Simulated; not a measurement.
# Bi2IFeO4, PBE +U with spin-orbit coupling: a self-consistent calculation at fixed positions

Program: an electronic-structure code (development build), plane waves with its own PAW datasets. The cell is a known structure type with other elements put in, at an estimated volume. It was generated, and needn't be a real material.

## Input

Lengths are in Å, energies in eV and positions fractional. Keys for the starting density, mixing and convergence are left out.

```yaml
crystal:
  lattice:
    - [3.756011, 0.0, 0.0]
    - [0.0, 3.756011, 0.0]
    - [0.0, 0.0, 9.195058]
  atoms:
    - { symbol: Bi, position: [0.5, 0.5, 0.7409] }
    - { symbol: Bi, position: [0.5, 0.5, 0.2591] }
    - { symbol: I, position: [0.0, 0.0, 0.5] }
    - { symbol: Fe, position: [0.0, 0.0, 0.0], spin: 4, spin_axis: [0.0, 0.0, 1.0] }
    - { symbol: O, position: [0.5, 0.0, 0.857] }
    - { symbol: O, position: [0.0, 0.5, 0.857] }
    - { symbol: O, position: [0.5, 0.0, 0.143] }
    - { symbol: O, position: [0.0, 0.5, 0.143] }
kpoints:
  mp_grid: { grid: [5, 5, 2], shift: [0.0, 0.0, 0.0] }
magnetization:
  noncollinear: true
  spin_orbit: true
scf:
  occupations: { method: fermi_dirac }
hamiltonian:
  pseudopotentials: { kind: paw_fr }
  xc: pbe
  hubbard:
    projectors: all-electron-ortho-atomic
    sites: [{ species: Fe, l: d, u_eff: 6.02 }]
basis:
  ecutwfc: 420
```

## Result

- Free energy: -39137.6588 eV per cell, -4892.2073 eV per atom (its zero depends on the PAW datasets)
- Energy extrapolated to zero smearing: -39137.5998 eV per cell
- Valence electrons: 87
- k-points at the start of the run: 50 (the crystal's symmetry wasn't imposed)
- Spin: spinor wavefunctions
- Total spin moment of the cell: about (0.0, 0.0, 3.6) μB

Electrons near each atom are the smooth valence density's integral over a sphere (radii in Å: Bi 1.40, I 1.40, Fe 1.40, O 0.95). The spheres may overlap, only waves up to 11 Å⁻¹ are summed, and the values aren't ionic charges. The spin moments are the program's own, under a smooth weight round each atom that overlaps its neighbours', so an atom can show some of a neighbour's spin and they needn't add up to the total.

| Atom | Electrons | Spin moment (x, y, z), μB |
|---|---|---|
| Bi 1 | 12.95 | 0.00, 0.00, 0.00 |
| Bi 2 | 12.95 | 0.00, 0.00, 0.00 |
| I 3 | 15.13 | 0.00, 0.00, 0.00 |
| Fe 4 | 14.98 | 0.00, 0.00, 3.52 |
| O 5 | 5.66 | 0.00, 0.00, 0.04 |
| O 6 | 5.66 | 0.00, 0.00, 0.04 |
| O 7 | 5.66 | 0.00, 0.00, 0.04 |
| O 8 | 5.66 | 0.00, 0.00, 0.04 |

Eigenvalues of the Hubbard occupation matrices (spin and orbital together):

- Fe 4 3d: 0.02 0.05 0.07 0.07 0.98 0.99 0.99 0.99 1.00 1.00

Long-wave Fourier components of the smooth valence density, as its integral over the cell times exp(-iG·r), in electrons:

| h k l | d, Å | Re | Im |
|---|---|---|---|
| 0 0 1 | 9.195 | 12.3 | 0.00 |
| 0 0 2 | 4.598 | 0.30 | 0.00 |
| 0 1 0 | 3.756 | 5.34 | 0.00 |
| 1 0 0 | 3.756 | 5.34 | 0.00 |
| 0 1 1 | 3.477 | 1.92 | 0.00 |
| 0 1 -1 | 3.477 | 1.92 | 0.00 |
| 1 0 1 | 3.477 | 1.92 | 0.00 |
| 1 0 -1 | 3.477 | 1.92 | 0.00 |
| 0 0 3 | 3.065 | -12.3 | 0.00 |
| 0 1 2 | 2.909 | 36.0 | 0.00 |
| 0 1 -2 | 2.909 | 36.0 | 0.00 |
| 1 0 2 | 2.909 | 36.0 | 0.00 |
| 1 0 -2 | 2.909 | 36.0 | 0.00 |
| 1 1 0 | 2.656 | 16.7 | 0.00 |

This state isn't known to be the ground state.
